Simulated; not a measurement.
# Ta2O9ZrBa3, a composed functional: a self-consistent calculation at fixed positions

Program: an electronic-structure code (development build), plane waves with its own PAW datasets. The cell is a known structure type with other elements put in, then strained and with its atoms displaced. It was generated, and needn't be a real material.

## Input

Lengths are in Å, energies in eV and positions fractional. Keys for the starting density, mixing and convergence are left out.

```yaml
crystal:
  lattice:
    - [2.920242, 5.039483, -0.124141]
    - [-2.885217, 5.019262, -0.097503]
    - [-0.033444, -0.160657, 7.122698]
  atoms:
    - { symbol: Ta, position: [0.347691, 0.311492, 0.181306] }
    - { symbol: Ta, position: [0.690217, 0.651491, 0.859574] }
    - { symbol: O, position: [0.179157, 0.647137, 0.351215] }
    - { symbol: O, position: [0.169031, 0.185951, 0.322315] }
    - { symbol: O, position: [0.689411, 0.153724, 0.318515] }
    - { symbol: O, position: [0.843, 0.336254, 0.672867] }
    - { symbol: O, position: [0.317451, 0.848473, 0.679858] }
    - { symbol: O, position: [0.835259, 0.841525, 0.662922] }
    - { symbol: Zr, position: [0.029664, 0.9631, 0.508543] }
    - { symbol: Ba, position: [0.963315, 0.007646, 0.997398] }
    - { symbol: O, position: [0.490867, 0.51084, 0.001687] }
    - { symbol: O, position: [0.982179, 0.527441, 0.013862] }
    - { symbol: O, position: [0.489231, 0.01358, 0.990469] }
    - { symbol: Ba, position: [0.321942, 0.331206, 0.663223] }
    - { symbol: Ba, position: [0.664551, 0.662622, 0.340969] }
kpoints:
  mp_grid: { grid: [4, 4, 3], shift: [0.5, 0.5, 0.0] }
magnetization:
  spin_polarized: false
scf:
  occupations: { method: fermi_dirac }
  lower_state_search: "off"
hamiltonian:
  pseudopotentials: { kind: paw }
  xc:
    exchange: { pbe: { weight: 1.0, kappa: 0.507, mu: 0.1135 } }
    correlation: pbe
basis:
  ecutwfc: 420
```

## Result

- Free energy: -46217.3331 eV per cell, -3081.1555 eV per atom (its zero depends on the PAW datasets)
- Energy extrapolated to zero smearing: -46217.2713 eV per cell
- Valence electrons: 122
- k-points at the start of the run: 24
- Spin: not polarised

Electrons near each atom are the smooth valence density's integral over a sphere (radii in Å: Ta 1.40, O 0.95, Zr 1.40, Ba 1.40). The spheres may overlap, only waves up to 11 Å⁻¹ are summed, and the values aren't ionic charges.

| Atom | Electrons |
|---|---|
| Ta 1 | 11.95 |
| Ta 2 | 11.92 |
| O 3 | 5.77 |
| O 4 | 5.74 |
| O 5 | 5.73 |
| O 6 | 5.68 |
| O 7 | 5.75 |
| O 8 | 5.70 |
| Zr 9 | 11.01 |
| Ba 10 | 7.43 |
| O 11 | 5.67 |
| O 12 | 5.80 |
| O 13 | 5.73 |
| Ba 14 | 7.41 |
| Ba 15 | 7.41 |

Long-wave Fourier components of the smooth valence density, as its integral over the cell times exp(-iG·r), in electrons:

| h k l | d, Å | Re | Im |
|---|---|---|---|
| 0 0 1 | 7.117 | 1.78 | -0.70 |
| 1 0 0 | 5.042 | 0.80 | 0.27 |
| 1 1 0 | 5.026 | -2.51 | 1.91 |
| 0 1 0 | 5.013 | -0.78 | 0.55 |
| 1 1 -1 | 4.194 | -24.6 | -2.79 |
| 1 0 -1 | 4.174 | -1.31 | 2.50 |
| 0 1 -1 | 4.126 | 2.49 | -2.09 |
| 0 1 1 | 4.071 | -24.0 | 0.51 |
| 1 0 1 | 4.057 | -23.8 | 7.94 |
| 1 1 1 | 4.022 | 0.77 | 0.01 |
| 0 0 2 | 3.559 | -0.20 | 0.85 |
| 1 1 -2 | 2.967 | -0.86 | 0.91 |
| 1 0 -2 | 2.950 | 14.4 | 3.51 |
| 0 1 -2 | 2.922 | 13.4 | 9.44 |

This state isn't known to be the ground state.
